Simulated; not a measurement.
# C3K, PBEsol: a self-consistent calculation at fixed positions

Program: an electronic-structure code (development build), plane waves with its own PAW datasets. The cell is a crystal's, with a point defect. It was generated, and needn't be a real material.

## Input

Lengths are in Å, energies in eV and positions fractional. Keys for the starting density, mixing and convergence are left out.

```yaml
crystal:
  lattice:
    - [3.893397, -0.00675, 0.003796]
    - [-0.00675, 3.898164, 0.000903]
    - [0.003796, 0.000903, 3.90562]
  atoms:
    - { symbol: C, position: [0.002833, 0.50917, 0.497093] }
    - { symbol: K, position: [0.457582, 0.026548, 0.523031] }
    - { symbol: C, position: [0.475482, 0.544547, 0.960991] }
    - { symbol: C, position: [0.003011, 0.016521, 0.042709] }
kpoints:
  mp_grid: { grid: [5, 5, 5], shift: [0.5, 0.0, 0.5] }
magnetization:
  spin_polarized: false
scf:
  occupations: { method: fermi_dirac, width: 0.1496 }
  lower_state_search: "off"
hamiltonian:
  pseudopotentials: { kind: paw }
  xc: pbesol
basis:
  ecutwfc: 420
```

## Result

- Free energy: -2239.8536 eV per cell, -559.9634 eV per atom (its zero depends on the PAW datasets)
- Energy extrapolated to zero smearing: -2239.7477 eV per cell
- Valence electrons: 21
- k-points at the start of the run: 63
- Spin: not polarised

Electrons near each atom are the smooth valence density's integral over a sphere (radii in Å: C 1.06, K 1.40). The spheres may overlap, only waves up to 11 Å⁻¹ are summed, and the values aren't ionic charges.

| Atom | Electrons |
|---|---|
| C 1 | 2.97 |
| K 2 | 8.10 |
| C 3 | 2.97 |
| C 4 | 2.97 |

Long-wave Fourier components of the smooth valence density, as its integral over the cell times exp(-iG·r), in electrons:

| h k l | d, Å | Re | Im |
|---|---|---|---|
| 0 0 1 | 3.906 | -3.57 | 0.78 |
| 0 1 0 | 3.898 | 3.46 | -0.40 |
| 1 0 0 | 3.893 | -3.20 | -2.15 |
| 1 0 1 | 2.760 | 2.80 | -0.72 |
| 0 1 1 | 2.760 | -2.65 | 0.72 |
| 1 -1 0 | 2.760 | -2.51 | -1.06 |
| 0 1 -1 | 2.758 | -2.52 | 1.24 |
| 1 0 -1 | 2.755 | 2.31 | 2.57 |
| 1 1 0 | 2.750 | -2.74 | -0.79 |
| 1 -1 1 | 2.255 | 7.12 | 1.69 |
| 1 -1 -1 | 2.253 | 6.88 | 2.67 |
| 1 1 1 | 2.250 | 7.43 | -0.59 |
| 1 1 -1 | 2.247 | 7.33 | 0.43 |
| 0 0 2 | 1.953 | 5.28 | -0.79 |

This state isn't known to be the ground state.
